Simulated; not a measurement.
# S4GeHgAg2, PBEsol: a self-consistent calculation at fixed positions

Program: an electronic-structure code (development build), plane waves with its own PAW datasets. The cell is a known structure type with other elements put in, at an estimated volume. It was generated, and needn't be a real material.

## Input

Lengths are in Å, energies in eV and positions fractional. Keys for the starting density, mixing and convergence are left out.

```yaml
crystal:
  lattice:
    - [0.0, 5.583751, 0.0]
    - [5.583751, 0.0, 0.0]
    - [2.791875, 2.791875, -5.363802]
  atoms:
    - { symbol: S, position: [0.4, 0.4, 0.7358] }
    - { symbol: S, position: [0.6, 0.1358, 0.2642] }
    - { symbol: S, position: [0.8642, 0.8642, 0.7358] }
    - { symbol: S, position: [0.1358, 0.6, 0.2642] }
    - { symbol: Ge, position: [0.5, 0.5, 0.0] }
    - { symbol: Hg, position: [0.0, 0.0, 0.0] }
    - { symbol: Ag, position: [0.75, 0.25, 0.5] }
    - { symbol: Ag, position: [0.25, 0.75, 0.5] }
kpoints:
  mp_grid: { grid: [4, 4, 4], shift: [0.0, 0.0, 0.0] }
magnetization:
  spin_polarized: false
scf:
  occupations: { method: fermi_dirac, width: 0.0992 }
  lower_state_search: "off"
hamiltonian:
  pseudopotentials: { kind: paw }
  xc: pbesol
basis:
  ecutwfc: 420
```

## Result

- Free energy: -36506.7734 eV per cell, -4563.3467 eV per atom (its zero depends on the PAW datasets)
- Energy extrapolated to zero smearing: -36506.7658 eV per cell
- Valence electrons: 96
- k-points at the start of the run: 13
- Spin: not polarised

Electrons near each atom are the smooth valence density's integral over a sphere (radii in Å: S 1.32, Ge 1.40, Hg 1.40, Ag 1.40). The spheres may overlap, only waves up to 11 Å⁻¹ are summed, and the values aren't ionic charges.

| Atom | Electrons |
|---|---|
| S 1 | 5.48 |
| S 2 | 5.48 |
| S 3 | 5.48 |
| S 4 | 5.48 |
| Ge 5 | 13.07 |
| Hg 6 | 18.62 |
| Ag 7 | 18.41 |
| Ag 8 | 18.41 |

Long-wave Fourier components of the smooth valence density, as its integral over the cell times exp(-iG·r), in electrons:

| h k l | d, Å | Re | Im |
|---|---|---|---|
| 0 0 1 | 5.364 | -5.58 | 0.00 |
| 0 1 1 | 4.953 | 3.38 | 0.00 |
| 1 0 1 | 4.953 | 3.38 | 0.00 |
| 0 1 0 | 4.953 | 3.38 | 0.00 |
| 1 0 0 | 4.953 | 3.38 | 0.00 |
| 1 1 1 | 3.948 | -3.65 | 0.00 |
| 1 -1 0 | 3.948 | -3.65 | 0.00 |
| 1 1 2 | 3.180 | 49.2 | -11.2 |
| 1 1 0 | 3.180 | 49.2 | 11.2 |
| 1 -1 1 | 3.180 | 49.2 | 11.2 |
| 1 -1 -1 | 3.180 | 49.2 | -11.2 |
| 0 1 2 | 3.011 | 3.94 | 0.00 |
| 0 1 -1 | 3.011 | 3.94 | 0.00 |
| 1 0 2 | 3.011 | 3.94 | 0.00 |

This state isn't known to be the ground state.
